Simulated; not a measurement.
# SrFeO2, r2SCAN: a self-consistent calculation at fixed positions

Program: an electronic-structure code (development build), plane waves with its own PAW datasets. The cell is strained, with displaced atoms. It was generated, and needn't be a real material.

## Input

Lengths are in Å, energies in eV and positions fractional. Keys for the starting density, mixing and convergence are left out.

```yaml
crystal:
  lattice:
    - [3.938383, 0.051896, 0.078042]
    - [0.051896, 3.898079, 0.108902]
    - [0.067947, 0.094815, 3.487734]
  atoms:
    - { symbol: Sr, position: [0.543696, 0.481266, 0.543043] }
    - { symbol: Fe, position: [0.97803, 0.980748, 0.016709] }
    - { symbol: O, position: [0.4655, 0.016812, 0.057717] }
    - { symbol: O, position: [0.008358, 0.481302, 0.001346] }
kpoints:
  mp_grid: { grid: [5, 5, 5], shift: [0.0, 0.5, 0.5] }
magnetization:
  spin_polarized: true
scf:
  occupations: { method: cold, width: 0.2512 }
hamiltonian:
  pseudopotentials: { kind: paw }
  xc: r2scan
basis:
  ecutwfc: 500
```

## Result

- Free energy: -9181.3836 eV per cell, -2295.3459 eV per atom (its zero depends on the PAW datasets)
- Energy extrapolated to zero smearing: -9181.3794 eV per cell
- Valence electrons: 38
- k-points at the start of the run: 63
- Spin: collinear
- Total spin moment of the cell: about 3.6 μB

Electrons near each atom are the smooth valence density's integral over a sphere (radii in Å: Sr 1.40, Fe 1.40, O 0.95). The spheres may overlap, only waves up to 11 Å⁻¹ are summed, and the values aren't ionic charges. The spin moments are the program's own, from other spheres that don't overlap.

| Atom | Electrons | Spin moment, μB |
|---|---|---|
| Sr 1 | 8.16 | -0.01 |
| Fe 2 | 15.91 | 3.14 |
| O 3 | 5.73 | 0.14 |
| O 4 | 5.75 | 0.14 |

Long-wave Fourier components of the smooth valence density, as the integral over the cell of the density times exp(-iG·r), in electrons:

| h k l | d, Å | Re | Im |
|---|---|---|---|
| 1 0 0 | 3.935 | 6.90 | 2.04 |
| 0 1 0 | 3.893 | 6.64 | -0.32 |
| 0 0 1 | 3.482 | 16.3 | -1.60 |
| 1 1 0 | 2.803 | 6.13 | 1.37 |
| 1 -1 0 | 2.734 | 6.35 | -2.03 |
| 0 1 1 | 2.668 | 14.0 | -2.78 |
| 1 0 1 | 2.659 | 13.9 | -1.34 |
| 1 0 -1 | 2.560 | 14.3 | 0.05 |
| 0 1 -1 | 2.528 | 13.1 | 4.17 |
| 1 1 1 | 2.257 | -0.52 | 3.39 |
| 1 -1 -1 | 2.162 | 0.24 | -0.15 |
| 1 -1 1 | 2.138 | 0.14 | 1.60 |
| 1 1 -1 | 2.116 | -0.58 | 1.12 |
| 2 0 0 | 1.968 | 15.6 | 2.11 |

This state isn't known to be the ground state.
